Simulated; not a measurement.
# S11NaZr2Ag, r2SCAN: a self-consistent calculation at fixed positions

Program: an electronic-structure code (development build), plane waves with its own PAW datasets. The cell is a known structure type with other elements put in, at an estimated volume, with no exact symmetry. It was generated, and needn't be a real material.

## Input

Lengths are in Å, energies in eV and positions fractional. Keys for the starting density, mixing and convergence are left out.

```yaml
crystal:
  lattice:
    - [9.35516637, -0.00623418, -0.05569712]
    - [-0.7917489, 6.70180684, 0.08163576]
    - [-2.60448503, -2.15897767, 6.1045282]
  atoms:
    - { symbol: S, position: [0.34952, 0.736671, 0.609672] }
    - { symbol: S, position: [0.652499, 0.269076, 0.401714] }
    - { symbol: S, position: [0.012518, 0.328467, 0.341291] }
    - { symbol: S, position: [0.994376, 0.674981, 0.664591] }
    - { symbol: Na, position: [0.997755, 0.990879, 0.001847] }
    - { symbol: S, position: [0.502256, 0.502521, 0.991785] }
    - { symbol: S, position: [0.320015, 0.222504, 0.527281] }
    - { symbol: S, position: [0.68311, 0.786467, 0.469203] }
    - { symbol: Zr, position: [0.233143, 0.513991, 0.744988] }
    - { symbol: Zr, position: [0.762137, 0.5103, 0.270197] }
    - { symbol: S, position: [0.114406, 0.254745, 0.84967] }
    - { symbol: S, position: [0.887684, 0.719999, 0.149727] }
    - { symbol: S, position: [0.721326, 0.204679, 0.941118] }
    - { symbol: S, position: [0.294032, 0.801546, 0.066045] }
    - { symbol: Ag, position: [0.505181, 0.995913, 0.495851] }
kpoints:
  mp_grid: { grid: [2, 3, 3], shift: [0.5, 0.0, 0.5] }
magnetization:
  spin_polarized: false
scf:
  occupations: { method: fermi_dirac, width: 0.0178 }
  lower_state_search: "off"
hamiltonian:
  pseudopotentials: { kind: paw }
  xc: r2scan
basis:
  ecutwfc: 500
```

## Result

- Free energy: -27445.6358 eV per cell, -1829.7091 eV per atom (its zero depends on the PAW datasets)
- Energy extrapolated to zero smearing: -27445.6245 eV per cell
- Valence electrons: 118
- k-points at the start of the run: 9
- Spin: not polarised

Electrons near each atom are the smooth valence density's integral over a sphere (radii in Å: S 1.32, Na 1.40, Zr 1.40, Ag 1.40). The spheres may overlap, only waves up to 11 Å⁻¹ are summed, and the values aren't ionic charges.

| Atom | Electrons |
|---|---|
| S 1 | 5.16 |
| S 2 | 5.15 |
| S 3 | 5.09 |
| S 4 | 5.19 |
| Na 5 | 8.35 |
| S 6 | 5.16 |
| S 7 | 5.06 |
| S 8 | 5.23 |
| Zr 9 | 10.40 |
| Zr 10 | 10.45 |
| S 11 | 5.13 |
| S 12 | 5.25 |
| S 13 | 5.02 |
| S 14 | 5.13 |
| Ag 15 | 18.06 |

Long-wave Fourier components of the smooth valence density, as its integral over the cell times exp(-iG·r), in electrons:

| h k l | d, Å | Re | Im |
|---|---|---|---|
| 1 0 0 | 8.411 | -6.99 | 0.72 |
| 1 0 -1 | 6.405 | -1.45 | -1.83 |
| 0 1 0 | 6.341 | -1.25 | 2.38 |
| 0 0 1 | 6.113 | -13.2 | -0.14 |
| 1 -1 0 | 5.768 | -13.3 | 0.35 |
| 0 1 -1 | 5.350 | -8.17 | 0.49 |
| 1 1 -1 | 4.909 | 53.9 | -2.16 |
| 1 1 0 | 4.567 | -9.25 | -0.04 |
| 2 0 -1 | 4.460 | -9.81 | 1.99 |
| 2 0 0 | 4.205 | 4.92 | -0.88 |
| 1 -1 1 | 4.202 | 4.51 | -1.23 |
| 1 -1 -1 | 4.189 | 39.3 | 0.19 |
| 1 0 1 | 4.173 | 44.7 | -0.58 |
| 2 -1 0 | 3.968 | 39.5 | -0.56 |

This state isn't known to be the ground state.
